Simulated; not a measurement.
# Ru3B2Zr, LDA: a self-consistent calculation at fixed positions

Program: an electronic-structure code (development build), plane waves with its own PAW datasets. The cell is a known structure type with other elements put in, then strained and with its atoms displaced. It was generated, and needn't be a real material.

## Input

Lengths are in Å, energies in eV and positions fractional. Keys for the starting density, mixing and convergence are left out.

```yaml
crystal:
  lattice:
    - [5.234018, -0.016359, -0.008438]
    - [-2.631176, 4.52569, -0.006133]
    - [-0.004686, -0.006639, 2.916794]
  atoms:
    - { symbol: Ru, position: [0.465169, 0.980109, 0.4932] }
    - { symbol: Ru, position: [0.499053, 0.50393, 0.482855] }
    - { symbol: Ru, position: [0.019763, 0.497067, 0.505946] }
    - { symbol: B, position: [0.32069, 0.656359, 0.000951] }
    - { symbol: B, position: [0.674397, 0.344449, 0.0177] }
    - { symbol: Zr, position: [0.98977, 0.995908, 0.989446] }
kpoints:
  mp_grid: { grid: [4, 4, 6], shift: [0.0, 0.0, 0.0] }
magnetization:
  spin_polarized: false
scf:
  occupations: { method: gaussian, width: 0.0497 }
  lower_state_search: "off"
hamiltonian:
  pseudopotentials: { kind: paw }
  xc: lda
basis:
  ecutwfc: 420
```

## Result

- Free energy: -21653.8949 eV per cell, -3608.9825 eV per atom (its zero depends on the PAW datasets)
- Energy extrapolated to zero smearing: -21653.8935 eV per cell
- Valence electrons: 66
- k-points at the start of the run: 52
- Spin: not polarised

Electrons near each atom are the smooth valence density's integral over a sphere (radii in Å: Ru 1.40, B 1.15, Zr 1.40). The spheres may overlap, only waves up to 11 Å⁻¹ are summed, and the values aren't ionic charges.

| Atom | Electrons |
|---|---|
| Ru 1 | 15.92 |
| Ru 2 | 15.97 |
| Ru 3 | 16.11 |
| B 4 | 3.84 |
| B 5 | 3.36 |
| Zr 6 | 10.16 |

Long-wave Fourier components of the smooth valence density, as its integral over the cell times exp(-iG·r), in electrons:

| h k l | d, Å | Re | Im |
|---|---|---|---|
| 1 -1 0 | 4.541 | -6.06 | 1.31 |
| 0 1 0 | 4.517 | -6.57 | 1.91 |
| 1 0 0 | 4.517 | -5.82 | -3.90 |
| 0 0 1 | 2.917 | -19.8 | -0.87 |
| 1 -2 0 | 2.617 | -1.43 | -1.42 |
| 2 -1 0 | 2.617 | -1.46 | 5.12 |
| 1 1 0 | 2.603 | -0.84 | -1.63 |
| 1 0 -1 | 2.456 | 11.1 | 1.13 |
| 0 1 -1 | 2.455 | 11.2 | -1.47 |
| 1 -1 -1 | 2.455 | 11.3 | 0.01 |
| 1 -1 1 | 2.454 | 11.0 | -0.88 |
| 0 1 1 | 2.445 | 11.1 | -0.29 |
| 1 0 1 | 2.445 | 11.2 | 4.75 |
| 2 -2 0 | 2.271 | 23.7 | -0.03 |

This state isn't known to be the ground state.
